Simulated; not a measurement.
# H6Cs2P2, HSE06: a self-consistent calculation at fixed positions

Program: an electronic-structure code (development build), plane waves with its own PAW datasets. The cell is a known structure type with other elements put in, then strained and with its atoms displaced. It was generated, and needn't be a real material.

## Input

Lengths are in Å, energies in eV and positions fractional. Keys for the starting density, mixing and convergence are left out.

```yaml
crystal:
  lattice:
    - [5.345636, 0.03549, -0.041915]
    - [0.041331, 6.250514, 0.02939]
    - [-2.599845, 0.020096, 7.803543]
  atoms:
    - { symbol: H, position: [0.902232, 0.250698, 0.646549] }
    - { symbol: H, position: [0.078088, 0.756804, 0.351423] }
    - { symbol: Cs, position: [0.194324, 0.737927, 0.773393] }
    - { symbol: Cs, position: [0.823074, 0.245521, 0.231512] }
    - { symbol: H, position: [0.692653, 0.436832, 0.839934] }
    - { symbol: H, position: [0.300786, 0.955399, 0.177046] }
    - { symbol: H, position: [0.272645, 0.552329, 0.175302] }
    - { symbol: H, position: [0.688185, 0.057887, 0.817592] }
    - { symbol: P, position: [0.776093, 0.255015, 0.763771] }
    - { symbol: P, position: [0.234614, 0.749032, 0.230264] }
kpoints:
  mp_grid: { grid: [2, 2, 2], shift: [0, 0, 0] }
magnetization:
  spin_polarized: false
scf:
  occupations: { method: fermi_dirac }
hamiltonian:
  pseudopotentials: { kind: paw }
  xc: hse06
basis:
  ecutwfc: 420
```

## Result

The hybrid ran on the mesh above. Its free energy and density were then corrected to a 4×3×3 mesh, by adding the change that a PBE run showed between the two meshes.

- Free energy: -12955.9865 eV per cell, -1295.5987 eV per atom (its zero depends on the PAW datasets)
- Valence electrons: 34
- k-points at the start of the run: 8
- Spin: not polarised

Electrons near each atom are the smooth valence density's integral over a sphere (radii in Å: H 0.66, Cs 1.40, P 1.39). The spheres may overlap, only waves up to 11 Å⁻¹ are summed, and the values aren't ionic charges.

| Atom | Electrons |
|---|---|
| H 1 | 0.77 |
| H 2 | 0.67 |
| Cs 3 | 6.68 |
| Cs 4 | 6.68 |
| H 5 | 0.70 |
| H 6 | 0.69 |
| H 7 | 0.77 |
| H 8 | 0.70 |
| P 9 | 5.11 |
| P 10 | 5.05 |

Long-wave Fourier components of the smooth valence density, as its integral over the cell times exp(-iG·r), in electrons:

| h k l | d, Å | Re | Im |
|---|---|---|---|
| 0 0 1 | 7.783 | 3.50 | -0.08 |
| 0 1 0 | 6.250 | -0.40 | -0.17 |
| 1 0 0 | 5.058 | 5.83 | -0.27 |
| 1 0 -1 | 5.053 | -0.58 | 0.23 |
| 0 1 1 | 4.896 | -2.13 | -0.47 |
| 0 1 -1 | 4.850 | 1.76 | 0.85 |
| 1 1 0 | 3.962 | 15.4 | -0.11 |
| 1 1 -1 | 3.948 | 3.73 | -0.18 |
| 1 -1 -1 | 3.912 | -3.52 | 0.34 |
| 1 -1 0 | 3.902 | -15.4 | 0.84 |
| 0 0 2 | 3.891 | -15.9 | 0.15 |
| 1 0 1 | 3.726 | -0.67 | -0.75 |
| 1 0 -2 | 3.720 | -3.08 | 0.36 |
| 0 1 2 | 3.318 | -1.54 | -0.08 |

This state isn't known to be the ground state.
